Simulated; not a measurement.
# Te2Ti2O6, r2SCAN: a self-consistent calculation at fixed positions

Program: an electronic-structure code (development build), plane waves with its own PAW datasets. The cell is a known structure type with other elements put in, at an estimated volume. It was generated, and needn't be a real material.

## Input

Lengths are in Å, energies in eV and positions fractional. Keys for the starting density, mixing and convergence are left out.

```yaml
crystal:
  lattice:
    - [3.96314754, 0.0, 0.0]
    - [0.0, 7.92629509, 0.0]
    - [0.0, 0.0, 3.96314754]
  atoms:
    - { symbol: Te, position: [0.0, 0.0, 0.0] }
    - { symbol: Te, position: [0.0, 0.5, 0.0] }
    - { symbol: Ti, position: [0.5, 0.25, 0.5], spin: 1.0 }
    - { symbol: Ti, position: [0.5, 0.75, 0.5], spin: -1.0 }
    - { symbol: O, position: [0.5, 0.25, 0.0] }
    - { symbol: O, position: [0.5, 0.75, 0.0] }
    - { symbol: O, position: [0.5, 0.0, 0.5] }
    - { symbol: O, position: [0.5, 0.5, 0.5] }
    - { symbol: O, position: [0.0, 0.25, 0.5] }
    - { symbol: O, position: [0.0, 0.75, 0.5] }
kpoints:
  mp_grid: { grid: [5, 3, 5], shift: [0.0, 0.5, 0.0] }
magnetization:
  spin_polarized: true
scf:
  occupations: { method: methfessel_paxton, width: 0.0258 }
hamiltonian:
  pseudopotentials: { kind: paw }
  xc: r2scan
basis:
  ecutwfc: 500
```

## Result

- Free energy: -22410.6185 eV per cell, -2241.0618 eV per atom (its zero depends on the PAW datasets)
- Energy extrapolated to zero smearing: -22410.6181 eV per cell
- Valence electrons: 92
- k-points at the start of the run: 38 (the crystal's symmetry wasn't imposed)
- Spin: collinear
- Total spin moment of the cell: about 0.0 μB

Electrons near each atom are the smooth valence density's integral over a sphere (radii in Å: Te 1.40, Ti 1.40, O 0.95). The spheres may overlap, only waves up to 11 Å⁻¹ are summed, and the values aren't ionic charges. The spin moments are the program's own, from other spheres that don't overlap.

| Atom | Electrons | Spin moment, μB |
|---|---|---|
| Te 1 | 13.69 | 0.50 |
| Te 2 | 13.69 | -0.50 |
| Ti 3 | 11.71 | 0.00 |
| Ti 4 | 11.71 | 0.00 |
| O 5 | 5.66 | 0.00 |
| O 6 | 5.66 | 0.00 |
| O 7 | 5.66 | 0.02 |
| O 8 | 5.66 | -0.02 |
| O 9 | 5.66 | 0.00 |
| O 10 | 5.66 | 0.00 |

Long-wave Fourier components of the smooth valence density, as its integral over the cell times exp(-iG·r), in electrons:

| h k l | d, Å | Re | Im |
|---|---|---|---|
| 0 2 0 | 3.963 | -4.74 | 0.00 |
| 0 0 1 | 3.963 | -4.71 | 0.00 |
| 1 0 0 | 3.963 | -4.71 | 0.00 |
| 0 2 1 | 2.802 | 22.3 | 0.00 |
| 0 2 -1 | 2.802 | 22.3 | 0.00 |
| 1 2 0 | 2.802 | 22.3 | 0.00 |
| 1 -2 0 | 2.802 | 22.3 | 0.00 |
| 1 0 1 | 2.802 | 22.4 | 0.00 |
| 1 0 -1 | 2.802 | 22.4 | 0.00 |
| 1 2 1 | 2.288 | 24.5 | 0.00 |
| 1 2 -1 | 2.288 | 24.5 | 0.00 |
| 1 -2 1 | 2.288 | 24.5 | 0.00 |
| 1 -2 -1 | 2.288 | 24.5 | 0.00 |
| 0 4 0 | 1.982 | 39.2 | 0.00 |

This state isn't known to be the ground state.
